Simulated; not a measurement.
# Sn2S2Ni3, r2SCAN: a self-consistent calculation at fixed positions

Program: an electronic-structure code (development build), plane waves with its own PAW datasets. The cell is strained, with displaced atoms. It was generated, and needn't be a real material.

## Input

Lengths are in Å, energies in eV and positions fractional. Keys for the starting density, mixing and convergence are left out.

```yaml
crystal:
  lattice:
    - [5.531607, 0.000141, -0.014748]
    - [2.70888, 4.838455, -0.059247]
    - [2.696654, 1.541396, 4.627318]
  atoms:
    - { symbol: Sn, position: [0.469739, 0.496217, 0.492771] }
    - { symbol: S, position: [0.226459, 0.200844, 0.165604] }
    - { symbol: S, position: [0.824043, 0.824917, 0.754926] }
    - { symbol: Sn, position: [0.97101, 0.057884, 0.984953] }
    - { symbol: Ni, position: [0.953854, 0.472859, 0.572977] }
    - { symbol: Ni, position: [0.498135, 0.986244, 0.524249] }
    - { symbol: Ni, position: [0.513412, 0.490304, 0.037127] }
kpoints:
  mp_grid: { grid: [4, 4, 4], shift: [0.0, 0.5, 0.0] }
magnetization:
  spin_polarized: false
scf:
  occupations: { method: fermi_dirac }
  lower_state_search: "off"
hamiltonian:
  pseudopotentials: { kind: paw }
  xc: r2scan
basis:
  ecutwfc: 500
```

## Result

- Free energy: -31424.9332 eV per cell, -4489.2762 eV per atom (its zero depends on the PAW datasets)
- Energy extrapolated to zero smearing: -31424.8676 eV per cell
- Valence electrons: 94
- k-points at the start of the run: 32
- Spin: not polarised

Electrons near each atom are the smooth valence density's integral over a sphere (radii in Å: Sn 1.40, S 1.32, Ni 1.38). The spheres may overlap, only waves up to 11 Å⁻¹ are summed, and the values aren't ionic charges.

| Atom | Electrons |
|---|---|
| Sn 1 | 12.16 |
| S 2 | 5.27 |
| S 3 | 5.34 |
| Sn 4 | 12.30 |
| Ni 5 | 17.70 |
| Ni 6 | 17.51 |
| Ni 7 | 17.61 |

Long-wave Fourier components of the smooth valence density, as the integral over the cell of the density times exp(-iG·r), in electrons:

| h k l | d, Å | Re | Im |
|---|---|---|---|
| 0 0 1 | 4.651 | -12.2 | 6.83 |
| 0 1 0 | 4.608 | -13.1 | -6.66 |
| 1 0 0 | 4.560 | -13.8 | 5.19 |
| 1 1 1 | 4.485 | 40.1 | -8.53 |
| 1 1 0 | 3.988 | 0.33 | -6.99 |
| 1 0 1 | 3.971 | -1.38 | 9.67 |
| 0 1 1 | 3.927 | -1.89 | -3.63 |
| 0 1 -1 | 2.865 | 4.26 | -4.34 |
| 1 0 -1 | 2.826 | 9.78 | -8.93 |
| 1 -1 0 | 2.800 | 5.35 | 2.33 |
| 1 1 2 | 2.784 | 3.06 | 5.17 |
| 1 2 1 | 2.771 | 2.20 | -0.63 |
| 2 1 1 | 2.765 | 2.65 | 12.6 |
| 1 1 -1 | 2.436 | 31.8 | 11.7 |

This state isn't known to be the ground state. Spin polarisation was switched off, and a magnetic state may lie much lower.
